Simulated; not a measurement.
# La4Fe2O8, a composed functional: a self-consistent calculation at fixed positions

Program: an electronic-structure code (development build), plane waves with its own PAW datasets. The cell is a known structure type with other elements put in, at an estimated volume. It was generated, and needn't be a real material.

## Input

Lengths are in Å, energies in eV and positions fractional. Keys for the starting density, mixing and convergence are left out.

```yaml
crystal:
  lattice:
    - [-5.44759986, 0.0, 0.0]
    - [0.0, -5.54316614, 0.0]
    - [2.72379993, 0.0, 6.26147074]
  atoms:
    - { symbol: La, position: [0.3637, 0.01, 0.7274] }
    - { symbol: La, position: [0.8637, 0.49, 0.7274] }
    - { symbol: La, position: [0.6363, 0.99, 0.2726] }
    - { symbol: La, position: [0.1363, 0.51, 0.2726] }
    - { symbol: Fe, position: [0.0, 0.0, 0.0] }
    - { symbol: Fe, position: [0.5, 0.5, 0.0] }
    - { symbol: O, position: [0.741, 0.75, 0.982] }
    - { symbol: O, position: [0.759, 0.25, 0.018] }
    - { symbol: O, position: [0.259, 0.25, 0.018] }
    - { symbol: O, position: [0.241, 0.75, 0.982] }
    - { symbol: O, position: [0.1783, 0.956, 0.3566] }
    - { symbol: O, position: [0.6783, 0.544, 0.3566] }
    - { symbol: O, position: [0.8217, 0.044, 0.6434] }
    - { symbol: O, position: [0.3217, 0.456, 0.6434] }
kpoints:
  mp_grid: { grid: [4, 3, 3], shift: [0.5, 0.0, 0.0] }
magnetization:
  spin_polarized: false
scf:
  occupations: { method: gaussian, width: 0.0905 }
  lower_state_search: "off"
hamiltonian:
  pseudopotentials: { kind: paw }
  xc: { exchange: { rpbe: 0.67, b88: 0.33 }, correlation: pbesol }
basis:
  ecutwfc: 420
```

## Result

- Free energy: -38661.7094 eV per cell, -2761.5507 eV per atom (its zero depends on the PAW datasets)
- Energy extrapolated to zero smearing: -38661.6989 eV per cell
- Valence electrons: 124
- k-points at the start of the run: 12
- Spin: not polarised

Electrons near each atom are the smooth valence density's integral over a sphere (radii in Å: La 1.40, Fe 1.40, O 0.95). The spheres may overlap, only waves up to 11 Å⁻¹ are summed, and the values aren't ionic charges.

| Atom | Electrons |
|---|---|
| La 1 | 8.26 |
| La 2 | 8.26 |
| La 3 | 8.26 |
| La 4 | 8.26 |
| Fe 5 | 16.39 |
| Fe 6 | 16.39 |
| O 7 | 5.75 |
| O 8 | 5.75 |
| O 9 | 5.75 |
| O 10 | 5.75 |
| O 11 | 5.63 |
| O 12 | 5.63 |
| O 13 | 5.63 |
| O 14 | 5.63 |

Long-wave Fourier components of the smooth valence density, as its integral over the cell times exp(-iG·r), in electrons:

| h k l | d, Å | Re | Im |
|---|---|---|---|
| 0 0 1 | 6.261 | 33.0 | 0.00 |
| 0 1 1 | 4.150 | 3.72 | 0.00 |
| 0 1 -1 | 4.150 | -3.72 | 0.00 |
| 1 1 0 | 3.711 | 19.4 | 0.00 |
| 1 -1 0 | 3.711 | 19.4 | 0.00 |
| 1 1 -1 | 3.711 | 19.4 | 0.00 |
| 1 -1 -1 | 3.711 | 19.4 | 0.00 |
| 0 0 2 | 3.131 | 20.5 | 0.00 |
| 1 1 1 | 2.844 | 18.1 | 0.00 |
| 1 1 -2 | 2.844 | 18.1 | 0.00 |
| 1 -1 1 | 2.844 | 18.1 | 0.00 |
| 1 -1 -2 | 2.844 | 18.1 | 0.00 |
| 0 2 0 | 2.772 | 33.4 | 0.00 |
| 0 1 2 | 2.726 | -8.70 | 0.00 |

This state isn't known to be the ground state.
